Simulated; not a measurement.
# AuCl, PBE: a self-consistent calculation at fixed positions

Program: an electronic-structure code (development build), plane waves with its own PAW datasets. The cell is a known structure type with other elements put in, then strained and with its atoms displaced. It was generated, and needn't be a real material.

## Input

Lengths are in Å, energies in eV and positions fractional. Keys for the starting density, mixing and convergence are left out.

```yaml
crystal:
  lattice:
    - [0.012286, 2.756811, 2.795203]
    - [2.780448, -0.033852, 2.841341]
    - [2.779746, 2.802249, -0.033151]
  atoms:
    - { symbol: Au, position: [0.000452, 0.990393, 0.00158] }
    - { symbol: Cl, position: [0.249536, 0.261288, 0.238424] }
kpoints:
  mp_grid: { grid: [6, 6, 6], shift: [0.0, 0.0, 0.5] }
magnetization:
  spin_polarized: false
scf:
  occupations: { method: fermi_dirac }
  lower_state_search: "off"
hamiltonian:
  pseudopotentials: { kind: paw }
  xc: pbe
basis:
  ecutwfc: 420
```

## Result

- Free energy: -14228.1402 eV per cell, -7114.0701 eV per atom (its zero depends on the PAW datasets)
- Energy extrapolated to zero smearing: -14228.1375 eV per cell
- Valence electrons: 26
- k-points at the start of the run: 108
- Spin: not polarised

Electrons near each atom are the smooth valence density's integral over a sphere (radii in Å: Au 1.40, Cl 1.28). The spheres may overlap, only waves up to 11 Å⁻¹ are summed, and the values aren't ionic charges.

| Atom | Electrons |
|---|---|
| Au 1 | 17.94 |
| Cl 2 | 6.41 |

Long-wave Fourier components of the smooth valence density, as the integral over the cell of the density times exp(-iG·r), in electrons:

| h k l | d, Å | Re | Im |
|---|---|---|---|
| 0 1 0 | 3.265 | 12.3 | -3.06 |
| 0 0 1 | 3.264 | 12.8 | -3.95 |
| 1 1 1 | 3.214 | 12.4 | 4.35 |
| 1 0 0 | 3.195 | 12.4 | -3.77 |
| 1 1 0 | 2.834 | 7.97 | 0.87 |
| 1 0 1 | 2.796 | 7.91 | -0.38 |
| 0 1 1 | 2.774 | 7.85 | 0.55 |
| 0 1 -1 | 2.019 | 8.66 | 0.31 |
| 1 2 1 | 1.987 | 8.39 | 0.68 |
| 1 0 -1 | 1.978 | 8.32 | -0.04 |
| 1 1 2 | 1.973 | 8.27 | 0.36 |
| 1 -1 0 | 1.965 | 8.23 | -0.34 |
| 2 1 1 | 1.963 | 8.20 | 0.32 |
| 1 2 0 | 1.718 | 5.38 | 1.34 |

This state isn't known to be the ground state.
